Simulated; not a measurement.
# LaYSi4Al2, a composed functional: a self-consistent calculation at fixed positions

Program: an electronic-structure code (development build), plane waves with its own PAW datasets. The cell is a crystal's, with a point defect. It was generated, and needn't be a real material.

## Input

Lengths are in Å, energies in eV and positions fractional. Keys for the starting density, mixing and convergence are left out.

```yaml
crystal:
  lattice:
    - [2.13192, 3.508679, 0.018119]
    - [-2.072805, 3.474548, -0.013523]
    - [0.086245, 0.007232, 11.389249]
  atoms:
    - { symbol: La, position: [0.00255, 0.996806, 0.185971] }
    - { symbol: "Y", position: [0.027814, 0.991926, 0.817894] }
    - { symbol: Si, position: [0.349389, 0.334556, 0.992046] }
    - { symbol: Si, position: [0.671116, 0.661308, 0.007666] }
    - { symbol: Si, position: [0.327103, 0.33829, 0.354295] }
    - { symbol: Si, position: [0.660465, 0.67501, 0.639365] }
    - { symbol: Al, position: [0.320245, 0.34345, 0.585478] }
    - { symbol: Al, position: [0.668848, 0.658216, 0.419656] }
kpoints:
  mp_grid: { grid: [5, 5, 2], shift: [0.0, 0.0, 0.5] }
magnetization:
  spin_polarized: false
scf:
  occupations: { method: fermi_dirac }
  lower_state_search: "off"
hamiltonian:
  pseudopotentials: { kind: paw }
  xc: { exchange: slater, correlation: pbe }
basis:
  ecutwfc: 420
```

## Result

- Free energy: -13094.9450 eV per cell, -1636.8681 eV per atom (its zero depends on the PAW datasets)
- Energy extrapolated to zero smearing: -13094.8877 eV per cell
- Valence electrons: 44
- k-points at the start of the run: 25
- Spin: not polarised

Electrons near each atom are the smooth valence density's integral over a sphere (radii in Å: La 1.40, Y 1.40, Si 1.40, Al 1.40). The spheres may overlap, only waves up to 11 Å⁻¹ are summed, and the values aren't ionic charges.

| Atom | Electrons |
|---|---|
| La 1 | 8.26 |
| Y 2 | 8.81 |
| Si 3 | 3.49 |
| Si 4 | 3.50 |
| Si 5 | 3.45 |
| Si 6 | 3.46 |
| Al 7 | 2.19 |
| Al 8 | 2.21 |

Long-wave Fourier components of the smooth valence density, as its integral over the cell times exp(-iG·r), in electrons:

| h k l | d, Å | Re | Im |
|---|---|---|---|
| 0 0 1 | 11.388 | 6.31 | 0.03 |
| 0 0 2 | 5.694 | -4.91 | 0.58 |
| 0 0 3 | 3.796 | -4.82 | 0.32 |
| 1 0 0 | 3.628 | 7.22 | -1.18 |
| 0 1 0 | 3.575 | 7.16 | 0.48 |
| 1 1 0 | 3.491 | 7.33 | -0.68 |
| 1 0 1 | 3.471 | 4.07 | 0.42 |
| 1 0 -1 | 3.443 | 4.72 | -1.16 |
| 0 1 -1 | 3.423 | 5.98 | -0.99 |
| 0 1 1 | 3.399 | 3.04 | 1.08 |
| 1 1 1 | 3.339 | 6.32 | 0.77 |
| 1 1 -1 | 3.337 | 2.66 | -1.08 |
| 1 0 2 | 3.079 | -5.46 | 1.91 |
| 0 1 -2 | 3.045 | -8.65 | -1.12 |

This state isn't known to be the ground state.
